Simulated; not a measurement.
# Pt7Cu, a composed functional: a self-consistent calculation at fixed positions

Program: an electronic-structure code (development build), plane waves with its own PAW datasets. The cell is strained, with displaced atoms. It was generated, and needn't be a real material.

## Input

Lengths are in Å, energies in eV and positions fractional. Keys for the starting density, mixing and convergence are left out.

```yaml
crystal:
  lattice:
    - [-0.068535, 3.759824, 3.90946]
    - [3.841369, 0.006325, 3.834599]
    - [3.964547, 3.808141, -0.116852]
  atoms:
    - { symbol: Pt, position: [0.484005, 0.48276, 0.497301] }
    - { symbol: Pt, position: [0.533687, 0.039003, 0.932269] }
    - { symbol: Pt, position: [0.533967, 0.003823, 0.490768] }
    - { symbol: Pt, position: [0.94614, 0.541143, 0.4614] }
    - { symbol: Pt, position: [0.961654, 0.548542, 0.020412] }
    - { symbol: Pt, position: [0.513681, 0.521955, 0.998424] }
    - { symbol: Pt, position: [0.034553, 0.022263, 0.438456] }
    - { symbol: Cu, position: [0.998022, 0.034716, 0.926001] }
kpoints:
  mp_grid: { grid: [4, 4, 4], shift: [0.0, 0.5, 0.0] }
magnetization:
  spin_polarized: false
scf:
  occupations: { method: fermi_dirac }
  lower_state_search: "off"
hamiltonian:
  pseudopotentials: { kind: paw }
  xc: { exchange: { rpbe: 0.25, slater: 0.75 }, correlation: pbesol }
basis:
  ecutwfc: 420
```

## Result

- Free energy: -92409.6660 eV per cell, -11551.2083 eV per atom (its zero depends on the PAW datasets)
- Energy extrapolated to zero smearing: -92409.5328 eV per cell
- Valence electrons: 145
- k-points at the start of the run: 32
- Spin: not polarised

Electrons near each atom are the smooth valence density's integral over a sphere (radii in Å: Pt 1.40, Cu 1.40). The spheres may overlap, only waves up to 11 Å⁻¹ are summed, and the values aren't ionic charges.

| Atom | Electrons |
|---|---|
| Pt 1 | 17.34 |
| Pt 2 | 17.30 |
| Pt 3 | 17.32 |
| Pt 4 | 17.35 |
| Pt 5 | 17.33 |
| Pt 6 | 17.13 |
| Pt 7 | 17.13 |
| Cu 8 | 18.79 |

Long-wave Fourier components of the smooth valence density, as its integral over the cell times exp(-iG·r), in electrons:

| h k l | d, Å | Re | Im |
|---|---|---|---|
| 0 0 1 | 4.589 | 0.84 | 1.84 |
| 1 0 0 | 4.513 | 1.78 | 11.0 |
| 1 1 1 | 4.414 | 1.40 | 2.80 |
| 0 1 0 | 4.404 | 2.98 | -1.08 |
| 0 1 1 | 3.933 | 3.79 | 11.3 |
| 1 1 0 | 3.927 | 2.94 | 0.62 |
| 1 0 1 | 3.780 | 3.52 | -2.74 |
| 1 0 -1 | 2.849 | 5.29 | 7.57 |
| 1 1 2 | 2.745 | 2.07 | 8.83 |
| 0 1 -1 | 2.738 | -0.85 | -9.81 |
| 1 2 1 | 2.714 | 3.17 | 3.65 |
| 2 1 1 | 2.709 | 2.08 | 18.5 |
| 1 -1 0 | 2.707 | 6.98 | -6.20 |
| 0 1 2 | 2.406 | -0.18 | 21.4 |

This state isn't known to be the ground state.
